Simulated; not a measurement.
# Cu4O8H8, PBE: a self-consistent calculation at fixed positions

Program: an electronic-structure code (development build), plane waves with its own PAW datasets. The cell is a slab in vacuum. It was generated, and needn't be a real material.

## Input

Lengths are in Å, energies in eV and positions fractional. Keys for the starting density, mixing and convergence are left out.

```yaml
crystal:
  lattice:
    - [6.077872, 0.0, 0.0]
    - [0.624757, 5.511183, 0.0]
    - [0.0, 0.0, 19.57027988]
  atoms:
    - { symbol: Cu, position: [0.287545, 0.648934, 0.38272292] }
    - { symbol: Cu, position: [0.519127, 0.746332, 0.51111614] }
    - { symbol: Cu, position: [0.803695, 0.364195, 0.40774638] }
    - { symbol: Cu, position: [0.031632, 0.50115, 0.53022564] }
    - { symbol: O, position: [0.375013, 0.921657, 0.43585676] }
    - { symbol: O, position: [0.592394, 0.064707, 0.55971673] }
    - { symbol: O, position: [0.9695, 0.200998, 0.48825125] }
    - { symbol: O, position: [0.19068, 0.328281, 0.61727708] }
    - { symbol: O, position: [0.372899, 0.497233, 0.47252617] }
    - { symbol: O, position: [0.62316, 0.611048, 0.60210586] }
    - { symbol: O, position: [0.855225, 0.658691, 0.46046461] }
    - { symbol: O, position: [0.09055, 0.79934, 0.58332185] }
    - { symbol: H, position: [0.46739, 0.026019, 0.40952696] }
    - { symbol: H, position: [0.716179, 0.13914, 0.53762969] }
    - { symbol: H, position: [0.083336, 0.093021, 0.46864477] }
    - { symbol: H, position: [0.336327, 0.237972, 0.59939605] }
    - { symbol: H, position: [0.402094, 0.322169, 0.48914898] }
    - { symbol: H, position: [0.645443, 0.413527, 0.61197472] }
    - { symbol: H, position: [0.847057, 0.858715, 0.44918004] }
    - { symbol: H, position: [0.070542, 0.020949, 0.56751015] }
kpoints:
  mp_grid: { grid: [3, 3, 1], shift: [0.0, 0.0, 0.0] }
magnetization:
  spin_polarized: false
scf:
  occupations: { method: fermi_dirac }
hamiltonian:
  pseudopotentials: { kind: paw }
  xc: pbe
basis:
  ecutwfc: 420
efield:
  axis: 3
  dipole_correction: true
```

## Result

- Free energy: -31152.2867 eV per cell, -1557.6143 eV per atom (its zero depends on the PAW datasets)
- Energy extrapolated to zero smearing: -31152.1190 eV per cell
- Valence electrons: 132
- k-points at the start of the run: 5
- Spin: not polarised

Electrons near each atom are the smooth valence density's integral over a sphere (radii in Å: Cu 1.40, O 0.95, H 0.66). The spheres may overlap, only waves up to 11 Å⁻¹ are summed, and the values aren't ionic charges.

| Atom | Electrons |
|---|---|
| Cu 1 | 18.38 |
| Cu 2 | 18.90 |
| Cu 3 | 18.33 |
| Cu 4 | 18.80 |
| O 5 | 5.80 |
| O 6 | 5.68 |
| O 7 | 5.85 |
| O 8 | 5.56 |
| O 9 | 5.78 |
| O 10 | 5.51 |
| O 11 | 5.70 |
| O 12 | 5.41 |
| H 13 | 0.99 |
| H 14 | 1.00 |
| H 15 | 1.11 |
| H 16 | 0.91 |
| H 17 | 0.92 |
| H 18 | 0.76 |
| H 19 | 0.73 |
| H 20 | 0.57 |

Long-wave Fourier components of the smooth valence density, as its integral over the cell times exp(-iG·r), in electrons:

| h k l | d, Å | Re | Im |
|---|---|---|---|
| 0 0 1 | 19.570 | -117 | -9.68 |
| 0 0 2 | 9.785 | 79.0 | 14.0 |
| 0 0 3 | 6.523 | -34.3 | -10.4 |
| 1 0 0 | 6.039 | -0.02 | -5.65 |
| 1 0 1 | 5.771 | -1.67 | 4.92 |
| 1 0 -1 | 5.771 | 1.16 | 0.74 |
| 0 1 0 | 5.511 | -39.0 | 19.5 |
| 0 1 1 | 5.305 | 36.2 | -10.5 |
| 0 1 -1 | 5.305 | 30.5 | -25.1 |
| 1 0 2 | 5.139 | 1.59 | 0.23 |
| 1 0 -2 | 5.139 | -0.10 | 6.79 |
| 0 0 4 | 4.893 | 0.12 | 0.56 |
| 0 1 2 | 4.802 | -21.7 | 2.62 |
| 0 1 -2 | 4.802 | -16.9 | 24.4 |

This state isn't known to be the ground state.
